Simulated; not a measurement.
# Cr6Si2, r2SCAN: a self-consistent calculation at fixed positions

Program: an electronic-structure code (development build), plane waves with its own PAW datasets. The cell is a known structure type with other elements put in, at an estimated volume. It was generated, and needn't be a real material.

## Input

Lengths are in Å, energies in eV and positions fractional. Keys for the starting density, mixing and convergence are left out.

```yaml
crystal:
  lattice:
    - [4.570348, 0.0, 0.0]
    - [0.0, 4.570348, 0.0]
    - [0.0, 0.0, 4.570348]
  atoms:
    - { symbol: Cr, position: [0.25, 0.0, 0.5] }
    - { symbol: Cr, position: [0.5, 0.75, 0.0] }
    - { symbol: Cr, position: [0.75, 0.0, 0.5] }
    - { symbol: Cr, position: [0.5, 0.25, 0.0] }
    - { symbol: Cr, position: [0.0, 0.5, 0.75] }
    - { symbol: Cr, position: [0.0, 0.5, 0.25] }
    - { symbol: Si, position: [0.0, 0.0, 0.0] }
    - { symbol: Si, position: [0.5, 0.5, 0.5] }
kpoints:
  mp_grid: { grid: [4, 4, 4], shift: [0.0, 0.0, 0.0] }
magnetization:
  spin_polarized: false
scf:
  occupations: { method: fermi_dirac }
  lower_state_search: "off"
hamiltonian:
  pseudopotentials: { kind: paw }
  xc: r2scan
basis:
  ecutwfc: 500
```

## Result

- Free energy: -21575.5076 eV per cell, -2696.9384 eV per atom (its zero depends on the PAW datasets)
- Energy extrapolated to zero smearing: -21575.4137 eV per cell
- Valence electrons: 92
- k-points at the start of the run: 10
- Spin: not polarised

Electrons near each atom are the smooth valence density's integral over a sphere (radii in Å: Cr 1.40, Si 1.40). The spheres may overlap, only waves up to 11 Å⁻¹ are summed, and the values aren't ionic charges.

| Atom | Electrons |
|---|---|
| Cr 1 | 13.93 |
| Cr 2 | 13.93 |
| Cr 3 | 13.93 |
| Cr 4 | 13.93 |
| Cr 5 | 13.93 |
| Cr 6 | 13.93 |
| Si 7 | 3.95 |
| Si 8 | 3.95 |

Long-wave Fourier components of the smooth valence density, as its integral over the cell times exp(-iG·r), in electrons:

| h k l | d, Å | Re | Im |
|---|---|---|---|
| 0 1 1 | 3.232 | -17.1 | 0.00 |
| 0 1 -1 | 3.232 | -17.1 | 0.00 |
| 1 0 1 | 3.232 | -17.1 | 0.00 |
| 1 0 -1 | 3.232 | -17.1 | 0.00 |
| 1 1 0 | 3.232 | -17.1 | 0.00 |
| 1 -1 0 | 3.232 | -17.1 | 0.00 |
| 0 0 2 | 2.285 | 15.7 | 0.00 |
| 0 2 0 | 2.285 | 15.7 | 0.00 |
| 2 0 0 | 2.285 | 15.7 | 0.00 |
| 0 1 2 | 2.044 | 26.7 | 0.00 |
| 0 1 -2 | 2.044 | 26.7 | 0.00 |
| 0 2 1 | 2.044 | -26.7 | 0.00 |
| 0 2 -1 | 2.044 | -26.7 | 0.00 |
| 1 0 2 | 2.044 | -26.7 | 0.00 |

This state isn't known to be the ground state.
